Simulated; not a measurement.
# Ti2Ba2Ge2, PBE: a self-consistent calculation at fixed positions

Program: an electronic-structure code (development build), plane waves with its own PAW datasets. The cell is a known structure type with other elements put in, at an estimated volume. It was generated, and needn't be a real material.

## Input

Lengths are in Å, energies in eV and positions fractional. Keys for the starting density, mixing and convergence are left out.

```yaml
crystal:
  lattice:
    - [4.68317577, 0.0, 0.0]
    - [0.0, 4.68317577, 0.0]
    - [0.0, 0.0, 7.99369746]
  atoms:
    - { symbol: Ti, position: [0.0, 0.0, 0.0], spin: 1, spin_axis: [0.44721, 0.0, 0.89443] }
    - { symbol: Ti, position: [0.5, 0.5, 0.0], spin: 1, spin_axis: [0.44721, 0.0, -0.89443] }
    - { symbol: Ba, position: [0.5, 0.0, 0.661] }
    - { symbol: Ba, position: [0.0, 0.5, 0.339] }
    - { symbol: Ge, position: [0.5, 0.0, 0.205] }
    - { symbol: Ge, position: [0.0, 0.5, 0.795] }
kpoints:
  mp_grid: { grid: [4, 4, 3], shift: [0.0, 0.0, 0.5] }
magnetization:
  noncollinear: true
  spin_orbit: false
scf:
  occupations: { method: fermi_dirac }
hamiltonian:
  pseudopotentials: { kind: paw }
  xc: pbe
basis:
  ecutwfc: 420
```

## Result

- Free energy: -25490.4540 eV per cell, -4248.4090 eV per atom (its zero depends on the PAW datasets)
- Energy extrapolated to zero smearing: -25490.3453 eV per cell
- Valence electrons: 72
- k-points at the start of the run: 12
- Spin: spinor wavefunctions
- Total spin moment of the cell: about (2.8, 0.0, 0.0) μB

Electrons near each atom are the smooth valence density's integral over a sphere (radii in Å: Ti 1.40, Ba 1.40, Ge 1.40). The spheres may overlap, only waves up to 11 Å⁻¹ are summed, and the values aren't ionic charges. The spin moments are the program's own, under a smooth weight round each atom that overlaps its neighbours', so an atom can show some of a neighbour's spin and they needn't add up to the total.

| Atom | Electrons | Spin moment (x, y, z), μB |
|---|---|---|
| Ti 1 | 10.59 | 0.87, 0.00, 0.00 |
| Ti 2 | 10.59 | 0.87, 0.00, 0.00 |
| Ba 3 | 7.39 | 0.04, 0.00, 0.00 |
| Ba 4 | 7.39 | 0.04, 0.00, 0.00 |
| Ge 5 | 12.93 | -0.02, 0.00, 0.00 |
| Ge 6 | 12.93 | -0.02, 0.00, 0.00 |

Long-wave Fourier components of the smooth valence density, as its integral over the cell times exp(-iG·r), in electrons:

| h k l | d, Å | Re | Im |
|---|---|---|---|
| 0 0 1 | 7.994 | 20.7 | 0.00 |
| 0 1 1 | 4.041 | 0.00 | -12.8 |
| 0 1 -1 | 4.041 | 0.00 | 12.8 |
| 1 0 1 | 4.041 | 0.00 | 12.8 |
| 1 0 -1 | 4.041 | 0.00 | -12.8 |
| 0 0 2 | 3.997 | -6.15 | 0.00 |
| 1 1 0 | 3.312 | -13.0 | 0.00 |
| 1 -1 0 | 3.312 | -13.0 | 0.00 |
| 1 1 1 | 3.059 | 13.1 | 0.00 |
| 1 1 -1 | 3.059 | 13.1 | 0.00 |
| 1 -1 1 | 3.059 | 13.1 | 0.00 |
| 1 -1 -1 | 3.059 | 13.1 | 0.00 |
| 0 1 2 | 3.040 | 0.00 | -16.7 |
| 0 1 -2 | 3.040 | 0.00 | 16.7 |

This state isn't known to be the ground state.
